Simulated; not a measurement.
# Co4Se8, a composed functional: a self-consistent calculation at fixed positions

Program: an electronic-structure code (development build), plane waves with its own PAW datasets. The cell is a known structure type with other elements put in, at an estimated volume. It was generated, and needn't be a real material.

## Input

Lengths are in Å, energies in eV and positions fractional. Keys for the starting density, mixing and convergence are left out.

```yaml
crystal:
  lattice:
    - [5.925771, 0.0, 0.0]
    - [0.0, 5.925771, 0.0]
    - [0.0, 0.0, 5.925771]
  atoms:
    - { symbol: Co, position: [0.0, 0.0, 0.0] }
    - { symbol: Co, position: [0.5, 0.0, 0.5] }
    - { symbol: Co, position: [0.5, 0.5, 0.0] }
    - { symbol: Co, position: [0.0, 0.5, 0.5] }
    - { symbol: Se, position: [0.38989, 0.38989, 0.38989] }
    - { symbol: Se, position: [0.11011, 0.61011, 0.88989] }
    - { symbol: Se, position: [0.88989, 0.11011, 0.61011] }
    - { symbol: Se, position: [0.61011, 0.88989, 0.11011] }
    - { symbol: Se, position: [0.61011, 0.61011, 0.61011] }
    - { symbol: Se, position: [0.88989, 0.38989, 0.11011] }
    - { symbol: Se, position: [0.11011, 0.88989, 0.38989] }
    - { symbol: Se, position: [0.38989, 0.11011, 0.88989] }
kpoints:
  mp_grid: { grid: [3, 3, 3], shift: [0.0, 0.0, 0.0] }
magnetization:
  spin_polarized: false
scf:
  occupations: { method: fermi_dirac }
  lower_state_search: "off"
hamiltonian:
  pseudopotentials: { kind: paw }
  xc: { exchange: r2scan, correlation: pbe }
basis:
  ecutwfc: 500
```

## Result

- Free energy: -64347.2704 eV per cell, -5362.2725 eV per atom (its zero depends on the PAW datasets)
- Energy extrapolated to zero smearing: -64347.0930 eV per cell
- Valence electrons: 196
- k-points at the start of the run: 4
- Spin: not polarised

Electrons near each atom are the smooth valence density's integral over a sphere (radii in Å: Co 1.39, Se 1.40). The spheres may overlap, only waves up to 11 Å⁻¹ are summed, and the values aren't ionic charges.

| Atom | Electrons |
|---|---|
| Co 1 | 16.79 |
| Co 2 | 16.79 |
| Co 3 | 16.79 |
| Co 4 | 16.79 |
| Se 5 | 15.26 |
| Se 6 | 15.26 |
| Se 7 | 15.26 |
| Se 8 | 15.26 |
| Se 9 | 15.26 |
| Se 10 | 15.26 |
| Se 11 | 15.26 |
| Se 12 | 15.26 |

Long-wave Fourier components of the smooth valence density, as its integral over the cell times exp(-iG·r), in electrons:

| h k l | d, Å | Re | Im |
|---|---|---|---|
| 1 1 1 | 3.421 | 11.0 | 0.00 |
| 1 1 -1 | 3.421 | 11.0 | 0.00 |
| 1 -1 1 | 3.421 | 11.0 | 0.00 |
| 1 -1 -1 | 3.421 | 11.0 | 0.00 |
| 0 0 2 | 2.963 | 66.1 | 0.00 |
| 0 2 0 | 2.963 | 66.1 | 0.00 |
| 2 0 0 | 2.963 | 66.1 | 0.00 |
| 0 2 1 | 2.650 | 49.9 | 0.00 |
| 0 2 -1 | 2.650 | -49.9 | 0.00 |
| 1 0 2 | 2.650 | 49.9 | 0.00 |
| 1 0 -2 | 2.650 | -49.9 | 0.00 |
| 2 1 0 | 2.650 | 49.9 | 0.00 |
| 2 -1 0 | 2.650 | -49.9 | 0.00 |
| 1 2 1 | 2.419 | -35.9 | 0.00 |

This state isn't known to be the ground state.
